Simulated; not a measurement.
# P2K6, r2SCAN: a self-consistent calculation at fixed positions

Program: an electronic-structure code (development build), plane waves with its own PAW datasets. The cell is strained, with displaced atoms. It was generated, and needn't be a real material.

## Input

Lengths are in Å, energies in eV and positions fractional. Keys for the starting density, mixing and convergence are left out.

```yaml
crystal:
  lattice:
    - [2.856661, 5.06928, 0.164552]
    - [-2.885948, 5.086189, 0.078349]
    - [0.15223, 0.247655, 10.267516]
  atoms:
    - { symbol: P, position: [0.325442, 0.368414, 0.24727] }
    - { symbol: P, position: [0.672593, 0.688439, 0.756429] }
    - { symbol: K, position: [0.351156, 0.331293, 0.588221] }
    - { symbol: K, position: [0.671582, 0.668656, 0.089716] }
    - { symbol: K, position: [0.356619, 0.324206, 0.905063] }
    - { symbol: K, position: [0.679451, 0.640377, 0.404892] }
    - { symbol: K, position: [0.989006, 0.016572, 0.256947] }
    - { symbol: K, position: [0.008615, 0.999131, 0.746627] }
kpoints:
  mp_grid: { grid: [4, 4, 2], shift: [0.5, 0.5, 0.5] }
magnetization:
  spin_polarized: false
scf:
  occupations: { method: gaussian, width: 0.0893 }
  lower_state_search: "off"
hamiltonian:
  pseudopotentials: { kind: paw }
  xc: r2scan
basis:
  ecutwfc: 500
```

## Result

- Free energy: -10775.7750 eV per cell, -1346.9719 eV per atom (its zero depends on the PAW datasets)
- Energy extrapolated to zero smearing: -10775.7750 eV per cell
- Valence electrons: 64
- k-points at the start of the run: 16
- Spin: not polarised

Electrons near each atom are the smooth valence density's integral over a sphere (radii in Å: P 1.39, K 1.40). The spheres may overlap, only waves up to 11 Å⁻¹ are summed, and the values aren't ionic charges.

| Atom | Electrons |
|---|---|
| P 1 | 4.19 |
| P 2 | 4.18 |
| K 3 | 7.83 |
| K 4 | 7.83 |
| K 5 | 7.83 |
| K 6 | 7.83 |
| K 7 | 7.85 |
| K 8 | 7.85 |

Long-wave Fourier components of the smooth valence density, as its integral over the cell times exp(-iG·r), in electrons:

| h k l | d, Å | Re | Im |
|---|---|---|---|
| 0 0 1 | 10.255 | -0.29 | -0.07 |
| 0 0 2 | 5.128 | -10.8 | 0.93 |
| 1 1 0 | 5.073 | -2.58 | 0.59 |
| 0 1 0 | 5.011 | -4.69 | -0.76 |
| 1 0 0 | 4.982 | -4.51 | 1.42 |
| 1 1 1 | 4.637 | -7.94 | -0.56 |
| 1 0 1 | 4.571 | 5.81 | -0.85 |
| 0 1 -1 | 4.507 | -5.19 | -1.04 |
| 0 1 1 | 4.498 | 6.21 | 2.60 |
| 1 1 -1 | 4.463 | 5.57 | 0.59 |
| 1 0 -1 | 4.396 | -7.60 | 1.39 |
| 1 1 2 | 3.696 | -13.0 | 0.89 |
| 1 0 2 | 3.665 | -14.9 | 0.39 |
| 0 1 -2 | 3.588 | -14.3 | 0.29 |

This state isn't known to be the ground state.
